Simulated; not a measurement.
# Ga2SiMn3Dy3, PBE: a self-consistent calculation at fixed positions

Program: an electronic-structure code (development build), plane waves with its own PAW datasets. The cell is strained, with displaced atoms. It was generated, and needn't be a real material.

## Input

Lengths are in Å, energies in eV and positions fractional. Keys for the starting density, mixing and convergence are left out.

```yaml
crystal:
  lattice:
    - [6.870459, -0.017666, -0.095969]
    - [-3.450528, 5.922329, 0.052021]
    - [-0.05859, 0.002846, 4.187133]
  atoms:
    - { symbol: Ga, position: [0.339314, 0.66619, 0.989252] }
    - { symbol: Ga, position: [0.672523, 0.322134, 0.983414] }
    - { symbol: Si, position: [0.011036, 0.031322, 0.539186] }
    - { symbol: Mn, position: [0.246365, 0.005751, 0.941221] }
    - { symbol: Mn, position: [0.719914, 0.722969, 0.023157] }
    - { symbol: Mn, position: [0.972804, 0.245183, 0.014051] }
    - { symbol: Dy, position: [0.550606, 0.969837, 0.461038] }
    - { symbol: Dy, position: [0.415789, 0.422255, 0.475417] }
    - { symbol: Dy, position: [0.002314, 0.542575, 0.500072] }
kpoints:
  mp_grid: { grid: [3, 3, 4], shift: [0.0, 0.5, 0.5] }
magnetization:
  spin_polarized: false
scf:
  occupations: { method: fermi_dirac }
  lower_state_search: "off"
hamiltonian:
  pseudopotentials: { kind: paw }
  xc: pbe
basis:
  ecutwfc: 420
```

## Result

- Free energy: -51702.7398 eV per cell, -5744.7489 eV per atom (its zero depends on the PAW datasets)
- Energy extrapolated to zero smearing: -51701.5947 eV per cell
- Valence electrons: 135
- k-points at the start of the run: 18
- Spin: not polarised

Electrons near each atom are the smooth valence density's integral over a sphere (radii in Å: Ga 1.40, Si 1.40, Mn 1.40, Dy 1.40). The spheres may overlap, only waves up to 11 Å⁻¹ are summed, and the values aren't ionic charges.

| Atom | Electrons |
|---|---|
| Ga 1 | 12.38 |
| Ga 2 | 12.33 |
| Si 3 | 3.31 |
| Mn 4 | 14.36 |
| Mn 5 | 14.31 |
| Mn 6 | 14.46 |
| Dy 7 | 18.01 |
| Dy 8 | 18.04 |
| Dy 9 | 17.99 |

Long-wave Fourier components of the smooth valence density, as its integral over the cell times exp(-iG·r), in electrons:

| h k l | d, Å | Re | Im |
|---|---|---|---|
| 1 -1 0 | 5.953 | -11.7 | 6.30 |
| 1 0 0 | 5.926 | -11.8 | -1.31 |
| 0 1 0 | 5.913 | -11.5 | -1.96 |
| 0 0 1 | 4.186 | 9.53 | -2.14 |
| 1 -1 -1 | 3.465 | 2.81 | -1.21 |
| 1 0 -1 | 3.458 | 3.12 | 1.70 |
| 2 -1 0 | 3.434 | -11.9 | -2.26 |
| 1 -2 0 | 3.427 | -2.08 | -3.49 |
| 0 1 1 | 3.419 | 11.3 | 2.12 |
| 0 1 -1 | 3.414 | 9.67 | -2.94 |
| 1 1 0 | 3.412 | -7.21 | -9.32 |
| 1 -1 1 | 3.385 | 16.8 | -3.12 |
| 1 0 1 | 3.382 | 14.1 | 9.67 |
| 2 -2 0 | 2.976 | 13.5 | -5.87 |

This state isn't known to be the ground state.
